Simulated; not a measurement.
# IrSe, PBE: a self-consistent calculation at fixed positions

Program: an electronic-structure code (development build), plane waves with its own PAW datasets. The cell is a known structure type with other elements put in, then strained and with its atoms displaced. It was generated, and needn't be a real material.

## Input

Lengths are in Å, energies in eV and positions fractional. Keys for the starting density, mixing and convergence are left out.

```yaml
crystal:
  lattice:
    - [3.463912, -0.007562, 0.002734]
    - [-0.007562, 3.466313, -0.009945]
    - [0.002734, -0.009945, 3.445558]
  atoms:
    - { symbol: Ir, position: [0.121434, 0.113628, 0.993479] }
    - { symbol: Se, position: [0.462575, 0.47494, 0.505807] }
kpoints:
  mp_grid: { grid: [5, 5, 5], shift: [0.5, 0.5, 0.0] }
magnetization:
  spin_polarized: false
scf:
  occupations: { method: fermi_dirac }
  lower_state_search: "off"
hamiltonian:
  pseudopotentials: { kind: paw }
  xc: pbe
basis:
  ecutwfc: 420
```

## Result

- Free energy: -17402.9105 eV per cell, -8701.4553 eV per atom (its zero depends on the PAW datasets)
- Energy extrapolated to zero smearing: -17402.8731 eV per cell
- Valence electrons: 33
- k-points at the start of the run: 63
- Spin: not polarised

Electrons near each atom are the smooth valence density's integral over a sphere (radii in Å: Ir 1.40, Se 1.40). The spheres may overlap, only waves up to 11 Å⁻¹ are summed, and the values aren't ionic charges.

| Atom | Electrons |
|---|---|
| Ir 1 | 15.74 |
| Se 2 | 14.98 |

Long-wave Fourier components of the smooth valence density, as its integral over the cell times exp(-iG·r), in electrons:

| h k l | d, Å | Re | Im |
|---|---|---|---|
| 0 1 0 | 3.466 | -3.14 | -9.25 |
| 1 0 0 | 3.464 | -3.34 | -10.5 |
| 0 0 1 | 3.446 | -0.46 | 0.89 |
| 1 -1 0 | 2.455 | 17.1 | 0.34 |
| 0 1 -1 | 2.451 | 14.8 | -3.66 |
| 1 1 0 | 2.445 | 9.15 | -4.33 |
| 1 0 1 | 2.445 | 15.0 | -3.40 |
| 1 0 -1 | 2.441 | 14.3 | -3.21 |
| 0 1 1 | 2.437 | 15.3 | -3.79 |
| 1 -1 1 | 2.005 | -2.09 | -0.36 |
| 1 1 -1 | 1.997 | -6.78 | -8.86 |
| 1 -1 -1 | 1.995 | -2.08 | -1.39 |
| 1 1 1 | 1.991 | -6.52 | -8.26 |
| 0 2 0 | 1.733 | 6.92 | -2.16 |

This state isn't known to be the ground state.
